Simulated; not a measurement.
# O4Cu2Ag2, LDA with on-site exact exchange: a self-consistent calculation at fixed positions

Program: an electronic-structure code (development build), plane waves with its own PAW datasets. The cell is strained, with displaced atoms. It was generated, and needn't be a real material. It carries a charge of +1 e.

## Input

Lengths are in Å, energies in eV and positions fractional. Keys for the starting density, mixing and convergence are left out.

```yaml
crystal:
  lattice:
    - [5.874451, -0.054646, -0.172331]
    - [-0.026143, 2.662336, -0.038668]
    - [-2.061106, -0.061998, 5.714856]
  atoms:
    - { symbol: O, position: [0.313568, 0.550311, 0.331726] }
    - { symbol: O, position: [0.711403, 0.991823, 0.137763] }
    - { symbol: O, position: [0.69358, 0.563562, 0.656042] }
    - { symbol: O, position: [0.299607, 0.992266, 0.831965] }
    - { symbol: Cu, position: [0.507816, 0.038978, 0.497334] }
    - { symbol: Cu, position: [0.497057, 0.525471, 0.975485] }
    - { symbol: Ag, position: [0.03056, 0.0221, 0.006412] }
    - { symbol: Ag, position: [0.016435, 0.421959, 0.520007] }
kpoints:
  mp_grid: { grid: [4, 7, 3], shift: [0.0, 0.0, 0.0] }
magnetization:
  spin_polarized: true
scf:
  occupations: { method: gaussian, width: 0.0516 }
hamiltonian:
  pseudopotentials: { kind: paw }
  xc: lda
  hubbard:
    projectors: all-electron-ortho-atomic
    sites: [{ species: Cu, l: d, exx: { coeff: 0.28 } }]
total_charge: 1
basis:
  ecutwfc: 420
```

## Result

- Free energy: -30232.7514 eV per cell, -3779.0939 eV per atom (its zero depends on the PAW datasets)
- Energy extrapolated to zero smearing: -30232.7470 eV per cell
- Valence electrons: 99
- k-points at the start of the run: 43
- Spin: collinear, with every site's spin moment under 0.01 μB

Electrons near each atom are the smooth valence density's integral over a sphere (radii in Å: O 0.95, Cu 1.40, Ag 1.40). The spheres may overlap, only waves up to 11 Å⁻¹ are summed, and the values aren't ionic charges.

| Atom | Electrons |
|---|---|
| O 1 | 5.59 |
| O 2 | 5.52 |
| O 3 | 5.61 |
| O 4 | 5.65 |
| Cu 5 | 20.32 |
| Cu 6 | 20.12 |
| Ag 7 | 17.90 |
| Ag 8 | 17.85 |

Long-wave Fourier components of the smooth valence density, as the integral over the cell of the density times exp(-iG·r), in electrons:

| h k l | d, Å | Re | Im |
|---|---|---|---|
| 0 0 1 | 5.650 | 0.40 | 4.14 |
| 1 0 0 | 5.466 | -8.74 | -4.10 |
| 1 0 -1 | 4.937 | 0.43 | -0.95 |
| 1 0 1 | 3.360 | 0.45 | -2.82 |
| 1 0 -2 | 2.998 | -15.7 | 7.87 |
| 2 0 -1 | 2.915 | -2.87 | -2.96 |
| 0 0 2 | 2.825 | 44.2 | -0.07 |
| 2 0 0 | 2.733 | 36.8 | -6.88 |
| 0 1 0 | 2.661 | 1.46 | -4.84 |
| 2 0 -2 | 2.469 | 58.9 | -10.2 |
| 0 1 -1 | 2.435 | 2.33 | 10.6 |
| 1 -1 0 | 2.420 | 2.64 | 6.21 |
| 0 1 1 | 2.381 | 2.02 | 4.30 |
| 1 1 0 | 2.366 | 0.83 | -6.22 |

This state isn't known to be the ground state.
